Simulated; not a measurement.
# Ti2O6Y2, PBE: a self-consistent calculation at fixed positions

Program: an electronic-structure code (development build), plane waves with its own PAW datasets. The cell is a known structure type with other elements put in, at an estimated volume. It was generated, and needn't be a real material.

## Input

Lengths are in Å, energies in eV and positions fractional. Keys for the starting density, mixing and convergence are left out.

```yaml
crystal:
  lattice:
    - [0.0, 4.14448637, 4.14448637]
    - [4.14448637, 0.0, 4.14448637]
    - [4.14448637, 4.14448637, 0.0]
  atoms:
    - { symbol: Ti, position: [0.0, 0.0, 0.0], spin: 0.5 }
    - { symbol: Ti, position: [0.5, 0.5, 0.5], spin: 0.5 }
    - { symbol: O, position: [0.75, 0.25, 0.25] }
    - { symbol: O, position: [0.25, 0.75, 0.75] }
    - { symbol: O, position: [0.25, 0.75, 0.25] }
    - { symbol: O, position: [0.75, 0.25, 0.75] }
    - { symbol: O, position: [0.25, 0.25, 0.75] }
    - { symbol: O, position: [0.75, 0.75, 0.25] }
    - { symbol: "Y", position: [0.25, 0.25, 0.25] }
    - { symbol: "Y", position: [0.75, 0.75, 0.75] }
kpoints:
  mp_grid: { grid: [4, 4, 4], shift: [0.0, 0.0, 0.0] }
magnetization:
  spin_polarized: true
scf:
  occupations: { method: gaussian, width: 0.0174 }
  lower_state_search: "off"
hamiltonian:
  pseudopotentials: { kind: paw }
  xc: pbe
basis:
  ecutwfc: 420
```

## Result

- Free energy: -16113.7557 eV per cell, -1611.3756 eV per atom (its zero depends on the PAW datasets)
- Valence electrons: 82
- Spin: collinear
- Total spin moment of the cell: about 0.8 μB

Electrons near each atom are the smooth valence density's integral over a sphere (radii in Å: Ti 1.40, O 0.95, Y 1.40). The spheres may overlap, only waves up to 11 Å⁻¹ are summed, and the values aren't ionic charges. The spin moments are the program's own, from other spheres that don't overlap.

| Atom | Electrons | Spin moment, μB |
|---|---|---|
| Ti 1 | 11.32 | 0.26 |
| Ti 2 | 11.32 | 0.26 |
| O 3 | 5.61 | -0.01 |
| O 4 | 5.61 | -0.01 |
| O 5 | 5.61 | -0.01 |
| O 6 | 5.61 | -0.01 |
| O 7 | 5.61 | -0.01 |
| O 8 | 5.61 | -0.01 |
| Y 9 | 8.49 | 0.03 |
| Y 10 | 8.49 | 0.03 |

Long-wave Fourier components of the smooth valence density, as the integral over the cell of the density times exp(-iG·r), in electrons:

| h k l | d, Å | Re | Im |
|---|---|---|---|
| 0 1 1 | 4.144 | 14.4 | 0.00 |
| 1 0 1 | 4.144 | 14.4 | 0.00 |
| 1 1 0 | 4.144 | 14.4 | 0.00 |
| 0 1 -1 | 2.931 | 15.3 | 0.00 |
| 1 0 -1 | 2.931 | 15.3 | 0.00 |
| 1 1 2 | 2.931 | 15.3 | 0.00 |
| 1 2 1 | 2.931 | 15.3 | 0.00 |
| 1 -1 0 | 2.931 | 15.3 | 0.00 |
| 2 1 1 | 2.931 | 15.3 | 0.00 |
| 0 0 2 | 2.393 | -18.4 | 0.00 |
| 0 2 0 | 2.393 | -18.4 | 0.00 |
| 2 0 0 | 2.393 | -18.4 | 0.00 |
| 2 2 2 | 2.393 | -18.4 | 0.00 |
| 0 2 2 | 2.072 | 35.0 | 0.00 |

This state isn't known to be the ground state.
